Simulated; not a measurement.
# Ti2Br6Cs2, PBE +U: a self-consistent calculation at fixed positions

Program: an electronic-structure code (development build), plane waves with its own PAW datasets. The cell is a known structure type with other elements put in, at an estimated volume. It was generated, and needn't be a real material.

## Input

Lengths are in Å, energies in eV and positions fractional. Keys for the starting density, mixing and convergence are left out.

```yaml
crystal:
  lattice:
    - [5.49717372, 0.0, 0.0]
    - [0.0, 5.49717372, 0.0]
    - [0.0, 0.0, 10.99434744]
  atoms:
    - { symbol: Ti, position: [0.0, 0.0, 0.0], spin: 1.0 }
    - { symbol: Ti, position: [0.0, 0.0, 0.5], spin: -1.0 }
    - { symbol: Br, position: [0.5, 0.0, 0.0] }
    - { symbol: Br, position: [0.5, 0.0, 0.5] }
    - { symbol: Br, position: [0.0, 0.5, 0.0] }
    - { symbol: Br, position: [0.0, 0.5, 0.5] }
    - { symbol: Br, position: [0.0, 0.0, 0.25] }
    - { symbol: Br, position: [0.0, 0.0, 0.75] }
    - { symbol: Cs, position: [0.5, 0.5, 0.25] }
    - { symbol: Cs, position: [0.5, 0.5, 0.75] }
kpoints:
  mp_grid: { grid: [4, 4, 2], shift: [0.0, 0.0, 0.0] }
magnetization:
  spin_polarized: true
scf:
  occupations: { method: fermi_dirac, width: 0.0338 }
hamiltonian:
  pseudopotentials: { kind: paw }
  xc: pbe
  hubbard:
    sites: [{ species: Ti, l: d, u_eff: 5.74 }]
    projectors: all-electron-ortho-atomic
basis:
  ecutwfc: 420
```

## Result

- Free energy: -33049.6309 eV per cell, -3304.9631 eV per atom (its zero depends on the PAW datasets)
- Energy extrapolated to zero smearing: -33049.6309 eV per cell
- Valence electrons: 84
- k-points at the start of the run: 20 (the crystal's symmetry wasn't imposed)
- Spin: collinear
- Total spin moment of the cell: about 0.0 μB

Electrons near each atom are the smooth valence density's integral over a sphere (radii in Å: Ti 1.40, Br 1.40, Cs 1.40). The spheres may overlap, only waves up to 11 Å⁻¹ are summed, and the values aren't ionic charges. The spin moments are the program's own, from other spheres that don't overlap.

| Atom | Electrons | Spin moment, μB |
|---|---|---|
| Ti 1 | 10.50 | 1.68 |
| Ti 2 | 10.50 | -1.68 |
| Br 3 | 6.15 | 0.00 |
| Br 4 | 6.15 | 0.00 |
| Br 5 | 6.15 | 0.00 |
| Br 6 | 6.15 | 0.00 |
| Br 7 | 6.15 | 0.00 |
| Br 8 | 6.15 | 0.00 |
| Cs 9 | 6.68 | 0.00 |
| Cs 10 | 6.68 | 0.00 |

Long-wave Fourier components of the smooth valence density, as the integral over the cell of the density times exp(-iG·r), in electrons:

| h k l | d, Å | Re | Im |
|---|---|---|---|
| 0 0 2 | 5.497 | 18.2 | 0.00 |
| 0 1 0 | 5.497 | 18.2 | 0.00 |
| 1 0 0 | 5.497 | 18.2 | 0.00 |
| 1 0 1 | 4.917 | -0.03 | 0.00 |
| 1 0 -1 | 4.917 | 0.03 | 0.00 |
| 0 1 2 | 3.887 | 17.5 | 0.00 |
| 0 1 -2 | 3.887 | 17.6 | 0.00 |
| 1 0 2 | 3.887 | 17.6 | 0.00 |
| 1 0 -2 | 3.887 | 17.6 | 0.00 |
| 1 1 0 | 3.887 | 17.6 | 0.00 |
| 1 -1 0 | 3.887 | 17.6 | 0.00 |
| 1 1 1 | 3.665 | 0.04 | 0.00 |
| 1 1 -1 | 3.665 | 0.06 | 0.00 |
| 1 -1 1 | 3.665 | -0.06 | 0.00 |

This state isn't known to be the ground state.
